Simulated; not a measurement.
# Te6Be2Ge2, a composed functional: a self-consistent calculation at fixed positions

Program: an electronic-structure code (development build), plane waves with its own PAW datasets. The cell is a known structure type with other elements put in, at an estimated volume. It was generated, and needn't be a real material.

## Input

Lengths are in Å, energies in eV and positions fractional. Keys for the starting density, mixing and convergence are left out.

```yaml
crystal:
  lattice:
    - [6.732128, 0.0, 0.0]
    - [-3.366064, 5.830197, 0.0]
    - [-3.366064, 1.943399, 6.737694]
  atoms:
    - { symbol: Te, position: [0.9112, 0.7188, 0.7446] }
    - { symbol: Te, position: [0.2812, 0.4478, 0.7446] }
    - { symbol: Te, position: [0.5522, 0.0888, 0.7446] }
    - { symbol: Te, position: [0.0888, 0.2812, 0.2554] }
    - { symbol: Te, position: [0.7188, 0.5522, 0.2554] }
    - { symbol: Te, position: [0.4478, 0.9112, 0.2554] }
    - { symbol: Be, position: [0.3302, 0.6698, 0.9906] }
    - { symbol: Be, position: [0.6698, 0.3302, 0.0094] }
    - { symbol: Ge, position: [0.059, 0.941, 0.177] }
    - { symbol: Ge, position: [0.941, 0.059, 0.823] }
kpoints:
  mp_grid: { grid: [3, 3, 3], shift: [0.0, 0.0, 0.0] }
magnetization:
  spin_polarized: false
scf:
  occupations: { method: methfessel_paxton, width: 0.0505 }
  lower_state_search: "off"
hamiltonian:
  pseudopotentials: { kind: paw }
  xc:
    exchange: { pbe: { weight: 1.0, kappa: 0.689, mu: 0.2574 } }
    correlation: { pbe: { weight: 1.0, beta: 0.0783 } }
basis:
  ecutwfc: 420
```

## Result

- Free energy: -50829.9913 eV per cell, -5082.9991 eV per atom (its zero depends on the PAW datasets)
- Energy extrapolated to zero smearing: -50829.9907 eV per cell
- Valence electrons: 128
- k-points at the start of the run: 6
- Spin: not polarised

Electrons near each atom are the smooth valence density's integral over a sphere (radii in Å: Te 1.40, Be 1.31, Ge 1.40). The spheres may overlap, only waves up to 11 Å⁻¹ are summed, and the values aren't ionic charges.

| Atom | Electrons |
|---|---|
| Te 1 | 14.11 |
| Te 2 | 14.11 |
| Te 3 | 14.11 |
| Te 4 | 14.11 |
| Te 5 | 14.11 |
| Te 6 | 14.11 |
| Be 7 | 1.48 |
| Be 8 | 1.48 |
| Ge 9 | 13.23 |
| Ge 10 | 13.23 |

Long-wave Fourier components of the smooth valence density, as its integral over the cell times exp(-iG·r), in electrons:

| h k l | d, Å | Re | Im |
|---|---|---|---|
| 0 0 1 | 6.738 | 11.4 | 0.00 |
| 0 1 0 | 5.602 | 13.7 | 0.00 |
| 1 0 0 | 5.602 | 13.7 | 0.00 |
| 1 -1 -1 | 5.602 | 13.7 | 0.00 |
| 0 1 1 | 5.050 | 13.2 | 0.00 |
| 1 0 -1 | 5.050 | 13.2 | 0.00 |
| 1 -1 0 | 5.050 | 13.2 | 0.00 |
| 0 1 -1 | 3.819 | 4.36 | 0.00 |
| 1 0 1 | 3.819 | 4.36 | 0.00 |
| 1 -1 -2 | 3.819 | 4.36 | 0.00 |
| 0 0 2 | 3.369 | -72.4 | 0.00 |
| 1 1 0 | 3.366 | -8.02 | 0.00 |
| 1 -2 -1 | 3.366 | -8.02 | 0.00 |
| 2 -1 -1 | 3.366 | -8.02 | 0.00 |

This state isn't known to be the ground state.
